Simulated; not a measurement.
# Ge4Tb4Ti4, a composed functional: a self-consistent calculation at fixed positions

Program: an electronic-structure code (development build), plane waves with its own PAW datasets. The cell is strained, with displaced atoms. It was generated, and needn't be a real material.

## Input

Lengths are in Å, energies in eV and positions fractional. Keys for the starting density, mixing and convergence are left out.

```yaml
crystal:
  lattice:
    - [7.985489, 0.042568, 0.013493]
    - [0.021284, 3.923204, 0.059898]
    - [4.005498, 0.134513, 7.454733]
  atoms:
    - { symbol: Ge, position: [0.010766, 0.275659, 0.271441] }
    - { symbol: Ge, position: [0.507147, 0.263878, 0.262056] }
    - { symbol: Ge, position: [0.485038, 0.759187, 0.74307] }
    - { symbol: Ge, position: [0.00312, 0.738169, 0.734454] }
    - { symbol: Tb, position: [0.302083, 0.247973, 0.648014] }
    - { symbol: Tb, position: [0.802569, 0.241892, 0.636466] }
    - { symbol: Tb, position: [0.209505, 0.747241, 0.359402] }
    - { symbol: Tb, position: [0.708794, 0.795109, 0.337623] }
    - { symbol: Ti, position: [0.350771, 0.304902, 0.013978] }
    - { symbol: Ti, position: [0.847592, 0.297702, 0.009423] }
    - { symbol: Ti, position: [0.131316, 0.805472, 0.988598] }
    - { symbol: Ti, position: [0.632465, 0.736216, 0.011433] }
kpoints:
  mp_grid: { grid: [3, 5, 3], shift: [0.0, 0.5, 0.5] }
magnetization:
  spin_polarized: false
scf:
  occupations: { method: fermi_dirac, width: 0.046 }
  lower_state_search: "off"
hamiltonian:
  pseudopotentials: { kind: paw }
  xc: { exchange: b88, correlation: lda }
basis:
  ecutwfc: 420
```

## Result

- Free energy: -67655.5035 eV per cell, -5637.9586 eV per atom (its zero depends on the PAW datasets)
- Energy extrapolated to zero smearing: -67655.3668 eV per cell
- Valence electrons: 180
- k-points at the start of the run: 23
- Spin: not polarised

Electrons near each atom are the smooth valence density's integral over a sphere (radii in Å: Ge 1.40, Tb 1.40, Ti 1.40). The spheres may overlap, only waves up to 11 Å⁻¹ are summed, and the values aren't ionic charges.

| Atom | Electrons |
|---|---|
| Ge 1 | 13.36 |
| Ge 2 | 13.46 |
| Ge 3 | 13.32 |
| Ge 4 | 13.33 |
| Tb 5 | 17.06 |
| Tb 6 | 17.00 |
| Tb 7 | 17.04 |
| Tb 8 | 17.07 |
| Ti 9 | 11.02 |
| Ti 10 | 11.14 |
| Ti 11 | 10.96 |
| Ti 12 | 11.08 |

Long-wave Fourier components of the smooth valence density, as its integral over the cell times exp(-iG·r), in electrons:

| h k l | d, Å | Re | Im |
|---|---|---|---|
| 0 0 1 | 7.445 | -2.46 | -2.69 |
| 1 0 1 | 7.046 | 1.78 | 2.84 |
| 1 0 0 | 7.028 | -0.09 | -1.63 |
| 1 0 2 | 4.221 | 5.23 | 2.41 |
| 1 0 -1 | 4.210 | -5.65 | -0.21 |
| 2 0 1 | 3.993 | -10.8 | -0.40 |
| 0 1 0 | 3.922 | -1.81 | -0.05 |
| 0 0 2 | 3.723 | -23.9 | -2.05 |
| 2 0 2 | 3.523 | -5.93 | 1.76 |
| 0 1 1 | 3.514 | -7.33 | 3.34 |
| 2 0 0 | 3.514 | -7.90 | 1.50 |
| 1 1 1 | 3.462 | 3.08 | -2.23 |
| 1 -1 0 | 3.432 | -1.62 | 1.92 |
| 0 1 -1 | 3.427 | -2.71 | 1.75 |

A later search on this cell and these settings reached a state 1.7 meV per atom lower, so the state above isn't the ground state.
